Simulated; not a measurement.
# GaIr, a composed functional: a self-consistent calculation at fixed positions

Program: an electronic-structure code (development build), plane waves with its own PAW datasets. The cell is a known structure type with other elements put in, at an estimated volume. It was generated, and needn't be a real material.

## Input

Lengths are in Å, energies in eV and positions fractional. Keys for the starting density, mixing and convergence are left out.

```yaml
crystal:
  lattice:
    - [3.037361, 0.0, 0.0]
    - [0.0, 3.037361, 0.0]
    - [0.0, 0.0, 3.037361]
  atoms:
    - { symbol: Ga, position: [0.0, 0.0, 0.0] }
    - { symbol: Ir, position: [0.5, 0.5, 0.5] }
kpoints:
  mp_grid: { grid: [6, 6, 6], shift: [0.0, 0.0, 0.0] }
magnetization:
  spin_polarized: false
scf:
  occupations: { method: fermi_dirac }
  lower_state_search: "off"
hamiltonian:
  pseudopotentials: { kind: paw }
  xc: { exchange: r2scan, correlation: pbesol }
basis:
  ecutwfc: 500
```

## Result

- Free energy: -15758.1924 eV per cell, -7879.0962 eV per atom (its zero depends on the PAW datasets)
- Energy extrapolated to zero smearing: -15758.1794 eV per cell
- Valence electrons: 30
- k-points at the start of the run: 20
- Spin: not polarised

Electrons near each atom are the smooth valence density's integral over a sphere (radii in Å: Ga 1.40, Ir 1.40). The spheres may overlap, only waves up to 11 Å⁻¹ are summed, and the values aren't ionic charges.

| Atom | Electrons |
|---|---|
| Ga 1 | 12.42 |
| Ir 2 | 16.23 |

Long-wave Fourier components of the smooth valence density, as its integral over the cell times exp(-iG·r), in electrons:

| h k l | d, Å | Re | Im |
|---|---|---|---|
| 0 0 1 | 3.037 | -0.99 | 0.00 |
| 0 1 0 | 3.037 | -0.99 | 0.00 |
| 1 0 0 | 3.037 | -0.99 | 0.00 |
| 0 1 1 | 2.148 | 13.8 | 0.00 |
| 0 1 -1 | 2.148 | 13.8 | 0.00 |
| 1 0 1 | 2.148 | 13.8 | 0.00 |
| 1 0 -1 | 2.148 | 13.8 | 0.00 |
| 1 1 0 | 2.148 | 13.8 | 0.00 |
| 1 -1 0 | 2.148 | 13.8 | 0.00 |
| 1 1 1 | 1.754 | 1.88 | 0.00 |
| 1 1 -1 | 1.754 | 1.88 | 0.00 |
| 1 -1 1 | 1.754 | 1.88 | 0.00 |
| 1 -1 -1 | 1.754 | 1.88 | 0.00 |
| 0 0 2 | 1.519 | 8.42 | 0.00 |

This state isn't known to be the ground state.
